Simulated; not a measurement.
# Tm4Pb2Pd4, PBE +U: a self-consistent calculation at fixed positions

Program: an electronic-structure code (development build), plane waves with its own PAW datasets. The cell matches entry 1532879 of the Crystallography Open Database, at 1.026 times its volume per atom.

## Input

Lengths are in Å, energies in eV and positions fractional. Keys for the starting density, mixing and convergence are left out.

```yaml
crystal:
  lattice:
    - [7.7684871, 0.0, 0.0]
    - [0.0, 7.7684871, 0.0]
    - [0.0, 0.0, 3.62094347]
  atoms:
    - { symbol: Tm, position: [0.1716, 0.6716, 0.5] }
    - { symbol: Tm, position: [0.3284, 0.1716, 0.5] }
    - { symbol: Tm, position: [0.8284, 0.3284, 0.5] }
    - { symbol: Tm, position: [0.6716, 0.8284, 0.5] }
    - { symbol: Pb, position: [0.0, 0.0, 0.0] }
    - { symbol: Pb, position: [0.5, 0.5, 0.0] }
    - { symbol: Pd, position: [0.3706, 0.8706, 0.0] }
    - { symbol: Pd, position: [0.1294, 0.3706, 0.0] }
    - { symbol: Pd, position: [0.6294, 0.1294, 0.0] }
    - { symbol: Pd, position: [0.8706, 0.6294, 0.0] }
kpoints:
  mp_grid: { grid: [3, 3, 5], shift: [0.5, 0.5, 0.5] }
magnetization:
  spin_polarized: true
scf:
  occupations: { method: fermi_dirac }
hamiltonian:
  pseudopotentials: { kind: paw }
  xc: pbe
  hubbard:
    projectors: all-electron-ortho-atomic
    sites:
      - { species: Pd, l: d, u_eff: 2.52 }
      - { species: Tm, l: f, u_eff: 3.69 }
basis:
  ecutwfc: 420
```

## Result

- Free energy: -103352.8055 eV per cell, -10335.2805 eV per atom (its zero depends on the PAW datasets)
- Energy extrapolated to zero smearing: -103352.6096 eV per cell
- Valence electrons: 192
- k-points at the start of the run: 23 (the crystal's symmetry wasn't imposed)
- Spin: collinear
- Total spin moment of the cell: about 5.8 μB

Electrons near each atom are the smooth valence density's integral over a sphere (radii in Å: Tm 1.40, Pb 1.40, Pd 1.40). The spheres may overlap, only waves up to 11 Å⁻¹ are summed, and the values aren't ionic charges. The spin moments are the program's own, from other spheres that don't overlap.

| Atom | Electrons | Spin moment, μB |
|---|---|---|
| Tm 1 | 20.89 | 1.42 |
| Tm 2 | 20.89 | 1.42 |
| Tm 3 | 20.89 | 1.42 |
| Tm 4 | 20.89 | 1.42 |
| Pb 5 | 12.07 | 0.00 |
| Pb 6 | 12.07 | 0.00 |
| Pd 7 | 17.41 | 0.01 |
| Pd 8 | 17.41 | 0.01 |
| Pd 9 | 17.41 | 0.01 |
| Pd 10 | 17.41 | 0.01 |

Long-wave Fourier components of the smooth valence density, as its integral over the cell times exp(-iG·r), in electrons:

| h k l | d, Å | Re | Im |
|---|---|---|---|
| 1 1 0 | 5.493 | -25.0 | 0.00 |
| 1 -1 0 | 5.493 | -25.0 | 0.00 |
| 0 2 0 | 3.884 | -23.7 | 0.00 |
| 2 0 0 | 3.884 | -23.7 | 0.00 |
| 0 0 1 | 3.621 | 1.83 | 0.00 |
| 1 2 0 | 3.474 | -12.2 | 0.00 |
| 1 -2 0 | 3.474 | 12.2 | 0.00 |
| 2 1 0 | 3.474 | 12.2 | 0.00 |
| 2 -1 0 | 3.474 | -12.2 | 0.00 |
| 1 1 1 | 3.023 | 6.98 | 0.00 |
| 1 1 -1 | 3.023 | 6.98 | 0.00 |
| 1 -1 1 | 3.023 | 6.98 | 0.00 |
| 1 -1 -1 | 3.023 | 6.98 | 0.00 |
| 2 2 0 | 2.747 | 32.0 | 0.00 |

This state isn't known to be the ground state. An open f shell has many self-consistent states, and a run often ends in a higher one.
